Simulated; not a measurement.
# La2S2F2Sb, r2SCAN: a self-consistent calculation at fixed positions

Program: an electronic-structure code (development build), plane waves with its own PAW datasets. The cell is a crystal's, with a point defect. It was generated, and needn't be a real material.

## Input

Lengths are in Å, energies in eV and positions fractional. Keys for the starting density, mixing and convergence are left out.

```yaml
crystal:
  lattice:
    - [4.196783, -0.07618, -0.060402]
    - [-0.07618, 4.486867, 0.165857]
    - [-0.10462, 0.287274, 7.489244]
  atoms:
    - { symbol: La, position: [0.252976, 0.261493, 0.224189] }
    - { symbol: La, position: [0.748359, 0.756187, 0.771889] }
    - { symbol: S, position: [0.246689, 0.26104, 0.647812] }
    - { symbol: S, position: [0.743313, 0.744339, 0.353122] }
    - { symbol: F, position: [0.747564, 0.249671, 0.997867] }
    - { symbol: F, position: [0.25351, 0.744601, 0.000329] }
    - { symbol: Sb, position: [0.714385, 0.159395, 0.495623] }
kpoints:
  mp_grid: { grid: [4, 4, 3], shift: [0.5, 0.0, 0.5] }
magnetization:
  spin_polarized: false
scf:
  occupations: { method: fermi_dirac }
  lower_state_search: "off"
hamiltonian:
  pseudopotentials: { kind: paw }
  xc: r2scan
total_charge: 1
basis:
  ecutwfc: 500
```

## Result

- Free energy: -22477.7152 eV per cell, -3211.1022 eV per atom (its zero depends on the PAW datasets)
- Energy extrapolated to zero smearing: -22477.6804 eV per cell
- Valence electrons: 62
- k-points at the start of the run: 24
- Spin: not polarised

Electrons near each atom are the smooth valence density's integral over a sphere (radii in Å: La 1.40, S 1.32, F 0.96, Sb 1.40). The spheres may overlap, only waves up to 11 Å⁻¹ are summed, and the values aren't ionic charges.

| Atom | Electrons |
|---|---|
| La 1 | 8.09 |
| La 2 | 8.14 |
| S 3 | 5.46 |
| S 4 | 5.51 |
| F 5 | 6.68 |
| F 6 | 6.68 |
| Sb 7 | 13.76 |

Long-wave Fourier components of the smooth valence density, as its integral over the cell times exp(-iG·r), in electrons:

| h k l | d, Å | Re | Im |
|---|---|---|---|
| 0 0 1 | 7.471 | -3.60 | -0.25 |
| 0 1 0 | 4.475 | 5.39 | -9.68 |
| 1 0 0 | 4.194 | -3.01 | 11.0 |
| 0 1 1 | 3.972 | -11.4 | 9.36 |
| 0 0 2 | 3.736 | 10.1 | 0.48 |
| 0 1 -1 | 3.719 | -0.47 | 8.15 |
| 1 0 -1 | 3.699 | 6.89 | -10.6 |
| 1 0 1 | 3.616 | -2.55 | -9.79 |
| 1 -1 0 | 3.113 | -5.84 | 4.11 |
| 1 1 0 | 3.010 | 4.01 | 7.08 |
| 0 1 2 | 2.979 | -1.93 | -7.01 |
| 1 -1 -1 | 2.949 | -4.58 | -3.11 |
| 1 0 -2 | 2.827 | 5.23 | 8.40 |
| 1 1 1 | 2.823 | 6.73 | -6.10 |

This state isn't known to be the ground state.
